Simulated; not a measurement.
# Cl8Th2, r2SCAN: a self-consistent calculation at fixed positions

Program: an electronic-structure code (development build), plane waves with its own PAW datasets. The cell matches entry 2311069 of the Crystallography Open Database, at 1.009 times its volume per atom.

## Input

Lengths are in Å, energies in eV and positions fractional. Keys for the starting density, mixing and convergence are left out.

```yaml
crystal:
  lattice:
    - [-4.248899, 4.248899, 3.744929]
    - [4.248899, -4.248899, 3.744929]
    - [4.248899, 4.248899, -3.744929]
  atoms:
    - { symbol: Cl, position: [0.196, 0.916, 0.28] }
    - { symbol: Cl, position: [0.666, 0.886, 0.22] }
    - { symbol: Cl, position: [0.636, 0.916, 0.72] }
    - { symbol: Cl, position: [0.666, 0.446, 0.78] }
    - { symbol: Cl, position: [0.554, 0.334, 0.22] }
    - { symbol: Cl, position: [0.084, 0.804, 0.72] }
    - { symbol: Cl, position: [0.114, 0.334, 0.78] }
    - { symbol: Cl, position: [0.084, 0.364, 0.28] }
    - { symbol: Th, position: [0.0, 0.0, 0.0] }
    - { symbol: Th, position: [0.75, 0.25, 0.5] }
kpoints:
  mp_grid: { grid: [3, 3, 3], shift: [0.5, 0.5, 0.5] }
magnetization:
  spin_polarized: false
scf:
  occupations: { method: fermi_dirac }
  lower_state_search: "off"
hamiltonian:
  pseudopotentials: { kind: paw }
  xc: r2scan
basis:
  ecutwfc: 500
```

## Result

- Free energy: -35179.5656 eV per cell, -3517.9566 eV per atom (its zero depends on the PAW datasets)
- Energy extrapolated to zero smearing: -35179.5656 eV per cell
- Valence electrons: 80
- k-points at the start of the run: 6
- Spin: not polarised

Electrons near each atom are the smooth valence density's integral over a sphere (radii in Å: Cl 1.28, Th 1.40). The spheres may overlap, only waves up to 11 Å⁻¹ are summed, and the values aren't ionic charges.

| Atom | Electrons |
|---|---|
| Cl 1 | 6.35 |
| Cl 2 | 6.35 |
| Cl 3 | 6.35 |
| Cl 4 | 6.35 |
| Cl 5 | 6.35 |
| Cl 6 | 6.35 |
| Cl 7 | 6.35 |
| Cl 8 | 6.35 |
| Th 9 | 8.75 |
| Th 10 | 8.75 |

Long-wave Fourier components of the smooth valence density, as its integral over the cell times exp(-iG·r), in electrons:

| h k l | d, Å | Re | Im |
|---|---|---|---|
| 0 1 0 | 5.619 | 9.40 | -9.40 |
| 0 1 -1 | 5.619 | 9.40 | 9.40 |
| 1 0 0 | 5.619 | 9.40 | 9.40 |
| 1 0 -1 | 5.619 | 9.40 | -9.40 |
| 1 -1 1 | 4.249 | 13.9 | 0.00 |
| 1 -1 -1 | 4.249 | 13.9 | 0.00 |
| 0 1 1 | 3.389 | -0.08 | -0.08 |
| 0 1 -2 | 3.389 | -0.08 | 0.08 |
| 1 0 1 | 3.389 | -0.08 | 0.08 |
| 1 0 -2 | 3.389 | -0.08 | -0.08 |
| 1 -2 0 | 3.389 | -0.08 | 0.08 |
| 1 -2 1 | 3.389 | -0.08 | -0.08 |
| 2 -1 0 | 3.389 | -0.08 | 0.08 |
| 2 -1 -1 | 3.389 | -0.08 | -0.08 |

This state isn't known to be the ground state.
